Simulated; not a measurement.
# Cu6Sn2, LDA with spin-orbit coupling: a self-consistent calculation at fixed positions

Program: an electronic-structure code (development build), plane waves with its own PAW datasets. The cell is a known structure type with other elements put in, at an estimated volume. It was generated, and needn't be a real material.

## Input

Lengths are in Å, energies in eV and positions fractional. Keys for the starting density, mixing and convergence are left out.

```yaml
crystal:
  lattice:
    - [7.69160912, 0.0, 0.0]
    - [0.0, 3.84580456, 0.0]
    - [0.0, 0.0, 3.84580456]
  atoms:
    - { symbol: Cu, position: [0.25, 0.5, 0.0], spin: 1, spin_axis: [0.0, 0.0, 1.0] }
    - { symbol: Cu, position: [0.75, 0.5, 0.0], spin: 1, spin_axis: [0.0, 0.0, 1.0] }
    - { symbol: Cu, position: [0.0, 0.5, 0.5], spin: 1, spin_axis: [0.0, 0.0, 1.0] }
    - { symbol: Cu, position: [0.5, 0.5, 0.5], spin: 1, spin_axis: [0.0, 0.0, 1.0] }
    - { symbol: Cu, position: [0.25, 0.0, 0.5], spin: 1, spin_axis: [0.0, 0.0, 1.0] }
    - { symbol: Cu, position: [0.75, 0.0, 0.5], spin: 1, spin_axis: [0.0, 0.0, 1.0] }
    - { symbol: Sn, position: [0.0, 0.0, 0.0] }
    - { symbol: Sn, position: [0.5, 0.0, 0.0] }
kpoints:
  mp_grid: { grid: [3, 5, 5], shift: [0.0, 0.5, 0.5] }
magnetization:
  noncollinear: true
  spin_orbit: true
scf:
  occupations: { method: fermi_dirac }
hamiltonian:
  pseudopotentials: { kind: paw_fr }
  xc: lda
basis:
  ecutwfc: 420
```

## Result

- Free energy: -51099.0787 eV per cell, -6387.3848 eV per atom (its zero depends on the PAW datasets)
- Energy extrapolated to zero smearing: -51099.0330 eV per cell
- Valence electrons: 142
- k-points at the start of the run: 18
- Spin: spinor wavefunctions, with every site's spin moment under 0.01 μB

Electrons near each atom are the smooth valence density's integral over a sphere (radii in Å: Cu 1.40, Sn 1.40). The spheres may overlap, only waves up to 11 Å⁻¹ are summed, and the values aren't ionic charges.

| Atom | Electrons |
|---|---|
| Cu 1 | 18.70 |
| Cu 2 | 18.70 |
| Cu 3 | 18.70 |
| Cu 4 | 18.70 |
| Cu 5 | 18.70 |
| Cu 6 | 18.70 |
| Sn 7 | 12.52 |
| Sn 8 | 12.52 |

Long-wave Fourier components of the smooth valence density, as the integral over the cell of the density times exp(-iG·r), in electrons:

| h k l | d, Å | Re | Im |
|---|---|---|---|
| 0 0 1 | 3.846 | -12.5 | 0.00 |
| 0 1 0 | 3.846 | -12.5 | 0.00 |
| 2 0 0 | 3.846 | -12.5 | 0.00 |
| 0 1 1 | 2.719 | -12.8 | 0.00 |
| 0 1 -1 | 2.719 | -12.8 | 0.00 |
| 2 0 1 | 2.719 | -12.8 | 0.00 |
| 2 0 -1 | 2.719 | -12.8 | 0.00 |
| 2 1 0 | 2.719 | -12.8 | 0.00 |
| 2 -1 0 | 2.719 | -12.8 | 0.00 |
| 2 1 1 | 2.220 | 85.4 | 0.00 |
| 2 1 -1 | 2.220 | 85.4 | 0.00 |
| 2 -1 1 | 2.220 | 85.4 | 0.00 |
| 2 -1 -1 | 2.220 | 85.4 | 0.00 |
| 0 0 2 | 1.923 | 75.8 | 0.00 |

This state isn't known to be the ground state.
